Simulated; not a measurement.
# Rh3LuB, r2SCAN: a self-consistent calculation at fixed positions

Program: an electronic-structure code (development build), plane waves with its own PAW datasets. The cell is disordered. It was generated, and needn't be a real material.

## Input

Lengths are in Å, energies in eV and positions fractional. Keys for the starting density, mixing and convergence are left out.

```yaml
crystal:
  lattice:
    - [4.6851, 0.190808, 0.02033]
    - [0.396017, 3.850461, 0.046406]
    - [-0.548541, 0.740359, 4.075185]
  atoms:
    - { symbol: Rh, position: [0.859694, 0.027533, 0.073552] }
    - { symbol: Rh, position: [0.371771, 0.934551, 0.010515] }
    - { symbol: Rh, position: [0.082785, 0.518705, 0.871461] }
    - { symbol: Lu, position: [0.440633, 0.344254, 0.45473] }
    - { symbol: B, position: [0.712645, 0.778941, 0.566153] }
kpoints:
  mp_grid: { grid: [4, 5, 5], shift: [0.5, 0.5, 0.0] }
magnetization:
  spin_polarized: false
scf:
  occupations: { method: methfessel_paxton, width: 0.0482 }
  lower_state_search: "off"
hamiltonian:
  pseudopotentials: { kind: paw }
  xc: r2scan
basis:
  ecutwfc: 500
```

## Result

- Free energy: -34143.6624 eV per cell, -6828.7325 eV per atom (its zero depends on the PAW datasets)
- Energy extrapolated to zero smearing: -34143.6624 eV per cell
- Valence electrons: 79
- k-points at the start of the run: 50
- Spin: not polarised

Electrons near each atom are the smooth valence density's integral over a sphere (radii in Å: Rh 1.40, Lu 1.40, B 1.15). The spheres may overlap, only waves up to 11 Å⁻¹ are summed, and the values aren't ionic charges.

| Atom | Electrons |
|---|---|
| Rh 1 | 16.70 |
| Rh 2 | 16.96 |
| Rh 3 | 16.98 |
| Lu 4 | 23.36 |
| B 5 | 2.84 |

Long-wave Fourier components of the smooth valence density, as its integral over the cell times exp(-iG·r), in electrons:

| h k l | d, Å | Re | Im |
|---|---|---|---|
| 1 0 0 | 4.590 | -8.71 | -11.7 |
| 0 0 1 | 4.068 | 12.8 | -2.02 |
| 0 1 0 | 3.758 | 0.96 | -9.91 |
| 1 0 -1 | 3.297 | 17.0 | -8.42 |
| 1 1 0 | 3.180 | -2.04 | 20.7 |
| 0 1 1 | 3.075 | 15.2 | 5.65 |
| 1 0 1 | 2.842 | 24.5 | 9.11 |
| 1 -1 0 | 2.695 | 1.07 | -0.21 |
| 1 1 1 | 2.585 | -1.99 | -23.7 |
| 1 -1 -1 | 2.526 | -21.2 | 24.7 |
| 0 1 -1 | 2.526 | 23.3 | 22.9 |
| 1 1 -1 | 2.433 | -6.62 | -4.38 |
| 2 0 0 | 2.295 | 12.1 | 18.5 |
| 2 0 -1 | 2.139 | -19.0 | 0.63 |

This state isn't known to be the ground state.
